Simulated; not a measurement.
# Cr2Se2, PBE: a self-consistent calculation at fixed positions

Program: an electronic-structure code (development build), plane waves with its own PAW datasets. The cell is a known structure type with other elements put in, at an estimated volume. It was generated, and needn't be a real material.

## Input

Lengths are in Å, energies in eV and positions fractional. Keys for the starting density, mixing and convergence are left out.

```yaml
crystal:
  lattice:
    - [2.007664, 3.102801, 0.0]
    - [2.007664, -3.102801, 0.0]
    - [1.284947, 0.0, -6.259787]
  atoms:
    - { symbol: Cr, position: [0.0, 0.0, 0.0], spin: 1.75, spin_axis: [0.0, 0.0, 1.0] }
    - { symbol: Cr, position: [0.0, 0.0, 0.5], spin: 1.75, spin_axis: [0.86603, 0.0, -0.5] }
    - { symbol: Se, position: [0.32, 0.68, 0.75] }
    - { symbol: Se, position: [0.68, 0.32, 0.25] }
kpoints:
  mp_grid: { grid: [5, 5, 3], shift: [0.0, 0.0, 0.5] }
magnetization:
  noncollinear: true
  spin_orbit: false
scf:
  occupations: { method: gaussian, width: 0.1552 }
hamiltonian:
  pseudopotentials: { kind: paw }
  xc: pbe
basis:
  ecutwfc: 420
```

## Result

The moments were held by a constraint that the input above leaves out: spin_locking {"lock_directions": true}.

- Free energy: -17694.5646 eV per cell, -4423.6412 eV per atom (its zero depends on the PAW datasets)
- Energy extrapolated to zero smearing: -17694.5540 eV per cell
- Valence electrons: 60
- k-points at the start of the run: 24
- Spin: spinor wavefunctions
- Total spin moment of the cell: about (3.2, 0.0, 1.9) μB

Electrons near each atom are the smooth valence density's integral over a sphere (radii in Å: Cr 1.40, Se 1.40). The spheres may overlap, only waves up to 11 Å⁻¹ are summed, and the values aren't ionic charges. The spin moments are the program's own, under a smooth weight round each atom that overlaps its neighbours', so an atom can show some of a neighbour's spin and they needn't add up to the total.

| Atom | Electrons | Spin moment (x, y, z), μB |
|---|---|---|
| Cr 1 | 13.11 | 0.01, 0.00, 3.14 |
| Cr 2 | 13.11 | 2.72, 0.00, -1.56 |
| Se 3 | 15.17 | 0.00, 0.00, 0.00 |
| Se 4 | 15.17 | 0.00, 0.00, 0.00 |

Long-wave Fourier components of the smooth valence density, as the integral over the cell of the density times exp(-iG·r), in electrons:

| h k l | d, Å | Re | Im |
|---|---|---|---|
| 0 1 0 | 3.322 | 10.1 | 0.00 |
| 1 0 0 | 3.322 | 10.1 | 0.00 |
| 0 1 1 | 3.166 | -20.4 | 0.00 |
| 1 0 1 | 3.166 | 20.4 | 0.00 |
| 0 0 2 | 3.130 | -3.16 | 0.00 |
| 1 -1 0 | 3.103 | 4.94 | 0.00 |
| 1 -1 1 | 2.780 | -15.9 | 0.00 |
| 1 -1 -1 | 2.780 | 15.9 | 0.00 |
| 0 1 -1 | 2.748 | 18.6 | 0.00 |
| 1 0 -1 | 2.748 | -18.6 | 0.00 |
| 0 1 2 | 2.500 | 24.6 | 0.00 |
| 1 0 2 | 2.500 | 24.6 | 0.00 |
| 1 -1 2 | 2.204 | 25.6 | 0.00 |
| 1 -1 -2 | 2.204 | 25.6 | 0.00 |
